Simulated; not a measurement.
# Mo6S8Ge, PBE: a self-consistent calculation at fixed positions

Program: an electronic-structure code (development build), plane waves with its own PAW datasets. The cell is a known structure type with other elements put in, at an estimated volume. It was generated, and needn't be a real material.

## Input

Lengths are in Å, energies in eV and positions fractional. Keys for the starting density, mixing and convergence are left out.

```yaml
crystal:
  lattice:
    - [6.556447, 0.0, 0.0]
    - [0.045769, 6.556286, 0.0]
    - [0.045769, 0.045457, 6.556125]
  atoms:
    - { symbol: Mo, position: [0.2248, 0.5605, 0.4152] }
    - { symbol: Mo, position: [0.4152, 0.2248, 0.5605] }
    - { symbol: Mo, position: [0.5605, 0.4152, 0.2248] }
    - { symbol: Mo, position: [0.7752, 0.4395, 0.5848] }
    - { symbol: Mo, position: [0.5848, 0.7752, 0.4395] }
    - { symbol: Mo, position: [0.4395, 0.5848, 0.7752] }
    - { symbol: S, position: [0.7429, 0.1299, 0.3795] }
    - { symbol: S, position: [0.3795, 0.7429, 0.1299] }
    - { symbol: S, position: [0.1299, 0.3795, 0.7429] }
    - { symbol: S, position: [0.2571, 0.8701, 0.6205] }
    - { symbol: S, position: [0.6205, 0.2571, 0.8701] }
    - { symbol: S, position: [0.8701, 0.6205, 0.2571] }
    - { symbol: Ge, position: [0.0, 0.0, 0.0] }
    - { symbol: S, position: [0.2424, 0.2424, 0.2424] }
    - { symbol: S, position: [0.7576, 0.7576, 0.7576] }
kpoints:
  mp_grid: { grid: [3, 3, 3], shift: [0.5, 0.5, 0.5] }
magnetization:
  spin_polarized: false
scf:
  occupations: { method: cold, width: 0.0364 }
  lower_state_search: "off"
hamiltonian:
  pseudopotentials: { kind: paw }
  xc: pbe
basis:
  ecutwfc: 420
```

## Result

- Free energy: -41256.7293 eV per cell, -2750.4486 eV per atom (its zero depends on the PAW datasets)
- Energy extrapolated to zero smearing: -41256.7288 eV per cell
- Valence electrons: 146
- k-points at the start of the run: 6
- Spin: not polarised

Electrons near each atom are the smooth valence density's integral over a sphere (radii in Å: Mo 1.40, S 1.32, Ge 1.40). The spheres may overlap, only waves up to 11 Å⁻¹ are summed, and the values aren't ionic charges.

| Atom | Electrons |
|---|---|
| Mo 1 | 12.94 |
| Mo 2 | 12.94 |
| Mo 3 | 12.94 |
| Mo 4 | 12.94 |
| Mo 5 | 12.94 |
| Mo 6 | 12.94 |
| S 7 | 5.49 |
| S 8 | 5.49 |
| S 9 | 5.49 |
| S 10 | 5.49 |
| S 11 | 5.49 |
| S 12 | 5.49 |
| Ge 13 | 12.26 |
| S 14 | 5.56 |
| S 15 | 5.56 |

Long-wave Fourier components of the smooth valence density, as its integral over the cell times exp(-iG·r), in electrons:

| h k l | d, Å | Re | Im |
|---|---|---|---|
| 0 1 0 | 6.556 | -27.5 | 0.00 |
| 0 0 1 | 6.556 | -27.5 | 0.00 |
| 1 0 0 | 6.556 | -27.5 | 0.00 |
| 1 1 0 | 4.652 | 18.8 | 0.00 |
| 0 1 1 | 4.652 | 18.8 | 0.00 |
| 1 0 1 | 4.652 | 18.8 | 0.00 |
| 0 1 -1 | 4.620 | 18.1 | 0.00 |
| 1 0 -1 | 4.620 | 18.1 | 0.00 |
| 1 -1 0 | 4.620 | 18.1 | 0.00 |
| 1 1 1 | 3.812 | 26.3 | 0.00 |
| 1 1 -1 | 3.776 | 15.1 | 0.00 |
| 1 -1 1 | 3.776 | 15.1 | 0.00 |
| 1 -1 -1 | 3.776 | 15.1 | 0.00 |
| 0 2 0 | 3.278 | 2.38 | 0.00 |

This state isn't known to be the ground state.
